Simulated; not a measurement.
# Sn2Se8Cu2HgBaAg2, r2SCAN: a self-consistent calculation at fixed positions

Program: an electronic-structure code (development build), plane waves with its own PAW datasets. The cell is a stack of two films. It was generated, and needn't be a real material.

## Input

Lengths are in Å, energies in eV and positions fractional. Keys for the starting density, mixing and convergence are left out.

```yaml
crystal:
  lattice:
    - [6.843953, -0.05844, 0.020056]
    - [-2.257023, -6.448505, -0.017777]
    - [0.029241, 0.017049, 10.034783]
  atoms:
    - { symbol: Sn, position: [0.125866, 0.503735, 0.344828] }
    - { symbol: Se, position: [0.716818, 0.424895, 0.343372] }
    - { symbol: Se, position: [0.747299, 0.855487, 0.103038] }
    - { symbol: Se, position: [0.173952, 0.867567, 0.319876] }
    - { symbol: Se, position: [0.247585, 0.35504, 0.127547] }
    - { symbol: Cu, position: [0.120051, 0.019412, 0.102571], spin: 1.0 }
    - { symbol: Cu, position: [0.588147, 0.521298, 0.113203], spin: 1.0 }
    - { symbol: Hg, position: [0.605835, 0.982845, 0.321659] }
    - { symbol: Ba, position: [0.734197, 0.595283, 0.825218] }
    - { symbol: Sn, position: [0.469786, 0.88753, 0.552512] }
    - { symbol: Ag, position: [0.332262, 0.989063, 0.889098] }
    - { symbol: Ag, position: [0.139017, 0.20417, 0.711443] }
    - { symbol: Se, position: [0.470929, 0.243737, 0.569582] }
    - { symbol: Se, position: [0.830298, 0.129244, 0.860001] }
    - { symbol: Se, position: [0.252741, 0.630883, 0.751359] }
    - { symbol: Se, position: [0.843767, 0.877805, 0.538004] }
kpoints:
  mp_grid: { grid: [3, 3, 2], shift: [0.0, 0.0, 0.0] }
magnetization:
  spin_polarized: true
scf:
  occupations: { method: fermi_dirac }
hamiltonian:
  pseudopotentials: { kind: paw }
  xc: r2scan
basis:
  ecutwfc: 500
```

## Result

- Free energy: -104166.9188 eV per cell, -6510.4324 eV per atom (its zero depends on the PAW datasets)
- Energy extrapolated to zero smearing: -104166.7872 eV per cell
- Valence electrons: 262
- k-points at the start of the run: 10
- Spin: collinear, with every site's spin moment under 0.01 μB

Electrons near each atom are the smooth valence density's integral over a sphere (radii in Å: Sn 1.40, Se 1.40, Cu 1.40, Hg 1.40, Ba 1.40, Ag 1.40). The spheres may overlap, only waves up to 11 Å⁻¹ are summed, and the values aren't ionic charges.

| Atom | Electrons |
|---|---|
| Sn 1 | 12.27 |
| Se 2 | 14.89 |
| Se 3 | 15.14 |
| Se 4 | 15.09 |
| Se 5 | 15.24 |
| Cu 6 | 18.62 |
| Cu 7 | 18.71 |
| Hg 8 | 18.64 |
| Ba 9 | 7.31 |
| Sn 10 | 12.34 |
| Ag 11 | 17.90 |
| Ag 12 | 18.02 |
| Se 13 | 15.06 |
| Se 14 | 14.89 |
| Se 15 | 14.93 |
| Se 16 | 14.92 |

Long-wave Fourier components of the smooth valence density, as its integral over the cell times exp(-iG·r), in electrons:

| h k l | d, Å | Re | Im |
|---|---|---|---|
| 0 0 1 | 10.035 | 3.25 | -19.3 |
| 1 0 0 | 6.479 | -13.5 | -14.4 |
| 0 1 0 | 6.468 | 38.7 | -1.20 |
| 1 -1 0 | 5.560 | 24.6 | -0.92 |
| 1 0 1 | 5.454 | 29.0 | -1.85 |
| 0 1 -1 | 5.445 | -14.8 | -16.0 |
| 1 0 -1 | 5.432 | -9.38 | -13.6 |
| 0 1 1 | 5.428 | 15.1 | 7.12 |
| 0 0 2 | 5.017 | -19.7 | -10.0 |
| 1 -1 1 | 4.877 | 20.2 | -6.22 |
| 1 -1 -1 | 4.849 | 49.8 | 9.83 |
| 1 1 0 | 3.981 | -3.51 | -6.84 |
| 1 0 2 | 3.975 | -28.0 | 30.8 |
| 0 1 -2 | 3.971 | 26.7 | -1.71 |

This state isn't known to be the ground state.
